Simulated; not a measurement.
# CsSc3B, r2SCAN: a self-consistent calculation at fixed positions

Program: an electronic-structure code (development build), plane waves with its own PAW datasets. The cell is a known structure type with other elements put in, then strained and with its atoms displaced. It was generated, and needn't be a real material.

## Input

Lengths are in Å, energies in eV and positions fractional. Keys for the starting density, mixing and convergence are left out.

```yaml
crystal:
  lattice:
    - [4.852413, 0.056731, -0.049203]
    - [0.056731, 4.602611, -0.041848]
    - [-0.049203, -0.041848, 4.805578]
  atoms:
    - { symbol: Cs, position: [0.984859, 0.986718, 0.991663] }
    - { symbol: Sc, position: [0.009166, 0.48984, 0.449853] }
    - { symbol: Sc, position: [0.491247, 0.0036, 0.490602] }
    - { symbol: Sc, position: [0.479808, 0.478582, 0.023303] }
    - { symbol: B, position: [0.5221, 0.434913, 0.519346] }
kpoints:
  mp_grid: { grid: [4, 4, 4], shift: [0.5, 0.0, 0.5] }
magnetization:
  spin_polarized: false
scf:
  occupations: { method: cold, width: 0.0277 }
  lower_state_search: "off"
hamiltonian:
  pseudopotentials: { kind: paw }
  xc: r2scan
basis:
  ecutwfc: 500
```

## Result

- Free energy: -12260.6504 eV per cell, -2452.1301 eV per atom (its zero depends on the PAW datasets)
- Energy extrapolated to zero smearing: -12260.6506 eV per cell
- Valence electrons: 45
- k-points at the start of the run: 32
- Spin: not polarised

Electrons near each atom are the smooth valence density's integral over a sphere (radii in Å: Cs 1.40, Sc 1.40, B 1.15). The spheres may overlap, only waves up to 11 Å⁻¹ are summed, and the values aren't ionic charges.

| Atom | Electrons |
|---|---|
| Cs 1 | 6.79 |
| Sc 2 | 9.58 |
| Sc 3 | 9.79 |
| Sc 4 | 9.60 |
| B 5 | 2.91 |

Long-wave Fourier components of the smooth valence density, as its integral over the cell times exp(-iG·r), in electrons:

| h k l | d, Å | Re | Im |
|---|---|---|---|
| 1 0 0 | 4.851 | -5.32 | -1.18 |
| 0 0 1 | 4.804 | -5.01 | -3.85 |
| 0 1 0 | 4.601 | -5.04 | -2.40 |
| 1 0 -1 | 3.448 | -0.67 | 0.74 |
| 1 0 1 | 3.380 | -1.41 | -0.73 |
| 1 1 0 | 3.378 | -1.90 | 2.68 |
| 0 1 -1 | 3.352 | -1.73 | -2.04 |
| 1 -1 0 | 3.299 | -1.76 | -0.66 |
| 0 1 1 | 3.294 | -2.16 | 3.39 |
| 1 1 -1 | 2.799 | 18.2 | 0.17 |
| 1 1 1 | 2.729 | 18.0 | 3.34 |
| 1 -1 -1 | 2.721 | 17.8 | -1.08 |
| 1 -1 1 | 2.718 | 18.3 | 1.94 |
| 2 0 0 | 2.425 | 17.9 | 1.37 |

This state isn't known to be the ground state.
